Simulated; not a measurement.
# F2Ba2O2Pd, PBE with spin-orbit coupling: a self-consistent calculation at fixed positions

Program: an electronic-structure code (development build), plane waves with its own PAW datasets. The cell matches entry 7117865 of the Crystallography Open Database, at 1.008 times its volume per atom.

## Input

Lengths are in Å, energies in eV and positions fractional. Keys for the starting density, mixing and convergence are left out.

```yaml
crystal:
  lattice:
    - [-2.07568523, 2.07568523, 7.04257868]
    - [2.07568523, -2.07568523, 7.04257868]
    - [2.07568523, 2.07568523, -7.04257868]
  atoms:
    - { symbol: F, position: [0.75, 0.25, 0.5] }
    - { symbol: F, position: [0.25, 0.75, 0.5] }
    - { symbol: Ba, position: [0.3652, 0.3652, 0.0] }
    - { symbol: Ba, position: [0.6348, 0.6348, 0.0] }
    - { symbol: O, position: [0.5, 0.0, 0.5] }
    - { symbol: O, position: [0.0, 0.5, 0.5] }
    - { symbol: Pd, position: [0.0, 0.0, 0.0], spin: 1, spin_axis: [0.27205, 0.27205, -0.92303] }
kpoints:
  mp_grid: { grid: [5, 5, 6], shift: [0.0, 0.0, 0.0] }
magnetization:
  noncollinear: true
  spin_orbit: true
scf:
  occupations: { method: fermi_dirac }
hamiltonian:
  pseudopotentials: { kind: paw_fr }
  xc: pbe
basis:
  ecutwfc: 420
```

## Result

- Free energy: -21642.3614 eV per cell, -3091.7659 eV per atom (its zero depends on the PAW datasets)
- Energy extrapolated to zero smearing: -21642.3211 eV per cell
- Valence electrons: 64
- k-points at the start of the run: 48
- Spin: spinor wavefunctions, with every site's spin moment under 0.01 μB

Electrons near each atom are the smooth valence density's integral over a sphere (radii in Å: F 0.96, Ba 1.40, O 0.95, Pd 1.40). The spheres may overlap, only waves up to 11 Å⁻¹ are summed, and the values aren't ionic charges.

| Atom | Electrons |
|---|---|
| F 1 | 6.71 |
| F 2 | 6.71 |
| Ba 3 | 7.41 |
| Ba 4 | 7.41 |
| O 5 | 5.62 |
| O 6 | 5.62 |
| Pd 7 | 17.38 |

Long-wave Fourier components of the smooth valence density, as its integral over the cell times exp(-iG·r), in electrons:

| h k l | d, Å | Re | Im |
|---|---|---|---|
| 1 1 -1 | 7.043 | 12.5 | 0.00 |
| 0 1 0 | 3.982 | 6.78 | 0.00 |
| 0 1 -1 | 3.982 | 6.78 | 0.00 |
| 1 0 0 | 3.982 | 6.78 | 0.00 |
| 1 0 -1 | 3.982 | 6.78 | 0.00 |
| 2 2 -2 | 3.521 | 26.0 | 0.00 |
| 1 2 -2 | 3.110 | 18.0 | 0.00 |
| 1 2 -1 | 3.110 | 18.0 | 0.00 |
| 2 1 -2 | 3.110 | 18.0 | 0.00 |
| 2 1 -1 | 3.110 | 18.0 | 0.00 |
| 0 0 1 | 2.936 | -1.79 | 0.00 |
| 1 -1 0 | 2.936 | -1.80 | 0.00 |
| 0 2 -1 | 2.709 | 12.0 | 0.00 |
| 1 1 0 | 2.709 | 12.1 | 0.00 |

This state isn't known to be the ground state.
